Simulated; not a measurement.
# LuCu5, LDA +U with spin-orbit coupling: a self-consistent calculation at fixed positions

Program: an electronic-structure code (development build), plane waves with its own PAW datasets. The cell is strained, with displaced atoms. It was generated, and needn't be a real material.

## Input

Lengths are in Å, energies in eV and positions fractional. Keys for the starting density, mixing and convergence are left out.

```yaml
crystal:
  lattice:
    - [0.001484, 3.447499, 3.423269]
    - [3.40011, 0.019851, 3.404902]
    - [3.383164, 3.412186, 0.036797]
  atoms:
    - { symbol: Lu, position: [0.014556, 0.992083, 0.971809] }
    - { symbol: Cu, position: [0.631459, 0.623461, 0.611421], spin: 1, spin_axis: [0.70406, 0.7101, 0.00766] }
    - { symbol: Cu, position: [0.127608, 0.634492, 0.606225], spin: 1, spin_axis: [0.70406, 0.7101, 0.00766] }
    - { symbol: Cu, position: [0.61497, 0.612259, 0.097714], spin: 1, spin_axis: [0.70406, 0.7101, 0.00766] }
    - { symbol: Cu, position: [0.645509, 0.13821, 0.602025], spin: 1, spin_axis: [0.70406, 0.7101, 0.00766] }
    - { symbol: Cu, position: [0.23466, 0.260122, 0.23692], spin: 1, spin_axis: [0.70406, 0.7101, 0.00766] }
kpoints:
  mp_grid: { grid: [5, 5, 5], shift: [0.0, 0.0, 0.5] }
magnetization:
  noncollinear: true
  spin_orbit: true
scf:
  occupations: { method: fermi_dirac }
hamiltonian:
  pseudopotentials: { kind: paw_fr }
  xc: lda
  hubbard:
    projectors: all-electron-ortho-atomic
    sites: [{ species: Cu, l: d, u_eff: 6.44 }]
basis:
  ecutwfc: 420
```

## Result

- Free energy: -47287.5284 eV per cell, -7881.2547 eV per atom (its zero depends on the PAW datasets)
- Energy extrapolated to zero smearing: -47287.4857 eV per cell
- Valence electrons: 120
- k-points at the start of the run: 125
- Spin: spinor wavefunctions, with every site's spin moment under 0.01 μB

Electrons near each atom are the smooth valence density's integral over a sphere (radii in Å: Lu 1.40, Cu 1.40). The spheres may overlap, only waves up to 11 Å⁻¹ are summed, and the values aren't ionic charges.

| Atom | Electrons |
|---|---|
| Lu 1 | 23.05 |
| Cu 2 | 19.07 |
| Cu 3 | 19.03 |
| Cu 4 | 19.05 |
| Cu 5 | 19.04 |
| Cu 6 | 18.62 |

Eigenvalues of the Hubbard occupation matrices (spin and orbital together):

- Cu 2 3d: 0.98 0.98 0.98 0.98 0.98 0.98 0.98 0.98 0.99 0.99
- Cu 3 3d: 0.98 0.98 0.98 0.98 0.98 0.98 0.98 0.98 0.99 0.99
- Cu 4 3d: 0.98 0.98 0.98 0.98 0.98 0.98 0.98 0.98 0.99 0.99
- Cu 5 3d: 0.98 0.98 0.98 0.98 0.98 0.98 0.98 0.98 0.99 0.99
- Cu 6 3d: 0.98 0.98 0.98 0.98 0.98 0.98 0.99 0.99 0.99 0.99

Long-wave Fourier components of the smooth valence density, as the integral over the cell of the density times exp(-iG·r), in electrons:

| h k l | d, Å | Re | Im |
|---|---|---|---|
| 1 1 1 | 3.951 | -2.06 | -6.20 |
| 1 0 0 | 3.948 | -0.60 | 5.87 |
| 0 1 0 | 3.920 | -5.57 | 6.38 |
| 0 0 1 | 3.894 | -4.17 | 8.10 |
| 1 0 1 | 3.420 | -1.09 | -1.65 |
| 1 1 0 | 3.395 | 9.09 | -1.50 |
| 0 1 1 | 3.391 | 0.04 | 3.43 |
| 2 1 1 | 2.429 | 26.5 | 5.15 |
| 1 -1 0 | 2.413 | 27.5 | -0.85 |
| 1 2 1 | 2.406 | 26.7 | 9.25 |
| 1 1 2 | 2.402 | 28.2 | 2.28 |
| 1 0 -1 | 2.393 | 26.8 | -5.70 |
| 0 1 -1 | 2.390 | 27.5 | -2.91 |
| 2 0 1 | 2.070 | 29.2 | 25.3 |

This state isn't known to be the ground state.
